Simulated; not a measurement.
# TbSb, r2SCAN: a self-consistent calculation at fixed positions

Program: an electronic-structure code (development build), plane waves with its own PAW datasets. The cell is strained, with displaced atoms. It was generated, and needn't be a real material.

## Input

Lengths are in Å, energies in eV and positions fractional. Keys for the starting density, mixing and convergence are left out.

```yaml
crystal:
  lattice:
    - [0.014896, 3.160632, 3.145451]
    - [3.169576, 0.006996, 3.153351]
    - [3.176127, 3.175083, 0.000445]
  atoms:
    - { symbol: Tb, position: [0.012947, 0.976981, 0.017649] }
    - { symbol: Sb, position: [0.494526, 0.519342, 0.504021] }
kpoints:
  mp_grid: { grid: [5, 5, 5], shift: [0.0, 0.0, 0.0] }
magnetization:
  spin_polarized: false
scf:
  occupations: { method: fermi_dirac, width: 0.0578 }
  lower_state_search: standard
hamiltonian:
  pseudopotentials: { kind: paw }
  xc: r2scan
basis:
  ecutwfc: 500
```

## Result

- Free energy: -16452.9629 eV per cell, -8226.4815 eV per atom (its zero depends on the PAW datasets)
- Energy extrapolated to zero smearing: -16452.9515 eV per cell
- Valence electrons: 34
- k-points at the start of the run: 63
- Spin: not polarised

Electrons near each atom are the smooth valence density's integral over a sphere (radii in Å: Tb 1.40, Sb 1.40). The spheres may overlap, only waves up to 11 Å⁻¹ are summed, and the values aren't ionic charges.

| Atom | Electrons |
|---|---|
| Tb 1 | 16.70 |
| Sb 2 | 13.30 |

Long-wave Fourier components of the smooth valence density, as its integral over the cell times exp(-iG·r), in electrons:

| h k l | d, Å | Re | Im |
|---|---|---|---|
| 1 1 1 | 3.657 | 2.83 | 0.55 |
| 0 0 1 | 3.656 | 2.70 | -1.20 |
| 0 1 0 | 3.646 | 2.71 | 3.16 |
| 1 0 0 | 3.634 | 2.74 | -1.43 |
| 0 1 1 | 3.165 | 21.2 | -0.97 |
| 1 0 1 | 3.164 | 21.1 | -2.19 |
| 1 1 0 | 3.149 | 21.2 | -0.06 |
| 1 1 2 | 2.245 | 15.3 | -2.31 |
| 1 2 1 | 2.236 | 15.2 | -0.67 |
| 0 1 -1 | 2.235 | 15.1 | 1.60 |
| 1 -1 0 | 2.230 | 15.1 | -0.95 |
| 1 0 -1 | 2.229 | 15.4 | 0.65 |
| 2 1 1 | 2.229 | 15.3 | -1.64 |
| 1 2 2 | 1.912 | 1.99 | 1.29 |

This state isn't known to be the ground state.
